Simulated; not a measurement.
# PdLiGa, PBE0: a self-consistent calculation at fixed positions

Program: an electronic-structure code (development build), plane waves with its own PAW datasets. The cell is a known structure type with other elements put in, then strained and with its atoms displaced. It was generated, and needn't be a real material.

## Input

Lengths are in Å, energies in eV and positions fractional. Keys for the starting density, mixing and convergence are left out.

```yaml
crystal:
  lattice:
    - [0.06716, 3.104791, 3.090642]
    - [3.062187, 0.015842, 3.14196]
    - [3.046117, 3.140039, 0.031912]
  atoms:
    - { symbol: Pd, position: [0.486005, 0.447494, 0.544801], spin: 1.0 }
    - { symbol: Li, position: [0.000963, 0.043718, 0.043732], spin: 0.0 }
    - { symbol: Ga, position: [0.233938, 0.281068, 0.309347], spin: 0.0 }
kpoints:
  mp_grid: { grid: [3, 3, 3], shift: [0, 0, 0] }
magnetization:
  spin_polarized: true
scf:
  occupations: { method: fermi_dirac }
hamiltonian:
  pseudopotentials: { kind: paw }
  xc: pbe0
basis:
  ecutwfc: 420
```

## Result

The hybrid ran on the mesh above. Its free energy and density were then corrected to a 5×5×5 mesh, by adding the change that a PBE run showed between the two meshes.

- Free energy: -10963.6952 eV per cell, -3654.5651 eV per atom (its zero depends on the PAW datasets)
- Valence electrons: 34
- k-points at the start of the run: 14
- Spin: collinear
- Total spin moment of the cell: about 0.2 μB

Electrons near each atom are the smooth valence density's integral over a sphere (radii in Å: Pd 1.40, Li 1.40, Ga 1.40). The spheres may overlap, only waves up to 11 Å⁻¹ are summed, and the values aren't ionic charges. The spin moments are the program's own, from other spheres that don't overlap.

| Atom | Electrons | Spin moment, μB |
|---|---|---|
| Pd 1 | 17.29 | 0.04 |
| Li 2 | 2.71 | 0.02 |
| Ga 3 | 11.99 | 0.02 |

Long-wave Fourier components of the smooth valence density, as its integral over the cell times exp(-iG·r), in electrons:

| h k l | d, Å | Re | Im |
|---|---|---|---|
| 1 1 1 | 3.599 | -6.98 | 5.83 |
| 0 1 0 | 3.573 | -12.5 | -14.5 |
| 0 0 1 | 3.548 | -14.3 | -6.00 |
| 1 0 0 | 3.494 | -9.98 | -10.8 |
| 1 0 1 | 3.114 | 4.69 | -0.32 |
| 1 1 0 | 3.099 | 3.53 | 5.22 |
| 0 1 1 | 3.019 | 5.58 | 4.55 |
| 0 1 -1 | 2.204 | 15.9 | 6.19 |
| 1 2 1 | 2.193 | 14.4 | -1.93 |
| 2 1 1 | 2.190 | 16.4 | -1.60 |
| 1 1 2 | 2.186 | 14.3 | -7.85 |
| 1 -1 0 | 2.150 | 16.5 | 0.60 |
| 1 0 -1 | 2.134 | 15.6 | 6.69 |
| 2 1 2 | 1.882 | -10.2 | -5.54 |

This state isn't known to be the ground state.
